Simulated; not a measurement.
# TaNi, LDA with spin-orbit coupling: a self-consistent calculation at fixed positions

Program: an electronic-structure code (development build), plane waves with its own PAW datasets. The cell is a known structure type with other elements put in, at an estimated volume. It was generated, and needn't be a real material.

## Input

Lengths are in Å, energies in eV and positions fractional. Keys for the starting density, mixing and convergence are left out.

```yaml
crystal:
  lattice:
    - [0.0, 2.365982, 2.365982]
    - [2.365982, 0.0, 2.365982]
    - [2.365982, 2.365982, 0.0]
  atoms:
    - { symbol: Ta, position: [0.0, 0.0, 0.0] }
    - { symbol: Ni, position: [0.5, 0.5, 0.5] }
kpoints:
  mp_grid: { grid: [7, 7, 7], shift: [0.0, 0.0, 0.0] }
magnetization:
  noncollinear: true
  spin_orbit: true
scf:
  occupations: { method: fermi_dirac, width: 0.0379 }
hamiltonian:
  pseudopotentials: { kind: paw_fr }
  xc: lda
basis:
  ecutwfc: 420
```

## Result

- Free energy: -15476.9968 eV per cell, -7738.4984 eV per atom (its zero depends on the PAW datasets)
- Energy extrapolated to zero smearing: -15476.9898 eV per cell
- Valence electrons: 31
- k-points at the start of the run: 20
- Spin: spinor wavefunctions, with every site's spin moment under 0.01 μB

Electrons near each atom are the smooth valence density's integral over a sphere (radii in Å: Ta 1.40, Ni 1.38). The spheres may overlap, only waves up to 11 Å⁻¹ are summed, and the values aren't ionic charges.

| Atom | Electrons |
|---|---|
| Ta 1 | 11.65 |
| Ni 2 | 18.77 |

Long-wave Fourier components of the smooth valence density, as the integral over the cell of the density times exp(-iG·r), in electrons:

| h k l | d, Å | Re | Im |
|---|---|---|---|
| 0 0 1 | 2.732 | -7.14 | 0.00 |
| 0 1 0 | 2.732 | -7.14 | 0.00 |
| 1 0 0 | 2.732 | -7.14 | 0.00 |
| 1 1 1 | 2.732 | -7.14 | 0.00 |
| 0 1 1 | 2.366 | 16.5 | 0.00 |
| 1 0 1 | 2.366 | 16.5 | 0.00 |
| 1 1 0 | 2.366 | 16.5 | 0.00 |
| 0 1 -1 | 1.673 | 11.0 | 0.00 |
| 1 0 -1 | 1.673 | 11.0 | 0.00 |
| 1 1 2 | 1.673 | 11.0 | 0.00 |
| 1 2 1 | 1.673 | 11.0 | 0.00 |
| 1 -1 0 | 1.673 | 11.0 | 0.00 |
| 2 1 1 | 1.673 | 11.0 | 0.00 |
| 0 1 2 | 1.427 | -5.95 | 0.00 |

This state isn't known to be the ground state.
